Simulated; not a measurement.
# HgC4F6, PBEsol: a self-consistent calculation at fixed positions

Program: an electronic-structure code (development build), plane waves with its own PAW datasets. The cell is a slab in vacuum. It was generated, and needn't be a real material.

## Input

Lengths are in Å, energies in eV and positions fractional. Keys for the starting density, mixing and convergence are left out.

```yaml
crystal:
  lattice:
    - [6.51994, 0.0, 0.0]
    - [0.757253, -4.961566, 0.0]
    - [0.0, 0.0, 20.82206425]
  atoms:
    - { symbol: Hg, position: [0.63664, 0.407801, 0.59177919] }
    - { symbol: C, position: [0.574649, 0.656665, 0.51795865] }
    - { symbol: C, position: [0.076449, 0.70728, 0.43141444] }
    - { symbol: F, position: [0.486373, 0.946338, 0.52776395] }
    - { symbol: F, position: [0.199999, 0.425385, 0.41790028] }
    - { symbol: C, position: [0.604089, 0.581456, 0.45193067] }
    - { symbol: C, position: [0.080174, 0.754635, 0.49387612] }
    - { symbol: F, position: [0.562269, 0.777314, 0.40822081] }
    - { symbol: F, position: [0.095998, 0.597383, 0.5408089] }
    - { symbol: F, position: [0.70283, 0.355891, 0.43670632] }
    - { symbol: F, position: [0.982194, 0.026244, 0.51898811] }
kpoints:
  mp_grid: { grid: [3, 4, 1], shift: [0.0, 0.5, 0.0] }
magnetization:
  spin_polarized: false
scf:
  occupations: { method: gaussian, width: 0.278 }
  lower_state_search: "off"
hamiltonian:
  pseudopotentials: { kind: paw }
  xc: pbesol
efield:
  axis: 3
  dipole_correction: true
basis:
  ecutwfc: 420
```

## Result

- Free energy: -19443.6634 eV per cell, -1767.6058 eV per atom (its zero depends on the PAW datasets)
- Energy extrapolated to zero smearing: -19443.5250 eV per cell
- Valence electrons: 78
- k-points at the start of the run: 6
- Spin: not polarised

Electrons near each atom are the smooth valence density's integral over a sphere (radii in Å: Hg 1.40, C 1.06, F 0.96). The spheres may overlap, only waves up to 11 Å⁻¹ are summed, and the values aren't ionic charges.

| Atom | Electrons |
|---|---|
| Hg 1 | 18.61 |
| C 2 | 4.23 |
| C 3 | 4.07 |
| F 4 | 6.67 |
| F 5 | 6.62 |
| C 6 | 5.50 |
| C 7 | 5.28 |
| F 8 | 6.80 |
| F 9 | 6.92 |
| F 10 | 6.90 |
| F 11 | 6.69 |

Long-wave Fourier components of the smooth valence density, as its integral over the cell times exp(-iG·r), in electrons:

| h k l | d, Å | Re | Im |
|---|---|---|---|
| 0 0 1 | 20.822 | -70.6 | 2.01 |
| 0 0 2 | 10.411 | 50.9 | -3.18 |
| 0 0 3 | 6.941 | -25.4 | 3.32 |
| 1 0 0 | 6.445 | -11.7 | 12.6 |
| 1 0 1 | 6.157 | 3.27 | -13.7 |
| 1 0 -1 | 6.157 | 15.1 | -7.26 |
| 1 0 2 | 5.480 | 6.55 | 9.81 |
| 1 0 -2 | 5.480 | -11.8 | -0.10 |
| 0 0 4 | 5.205 | 1.93 | -3.07 |
| 0 1 0 | 4.962 | -20.2 | 4.37 |
| 0 1 1 | 4.826 | 22.0 | -7.39 |
| 0 1 -1 | 4.826 | 11.4 | -2.60 |
| 1 0 3 | 4.723 | -13.6 | -2.50 |
| 1 0 -3 | 4.723 | 3.01 | 6.44 |

This state isn't known to be the ground state.
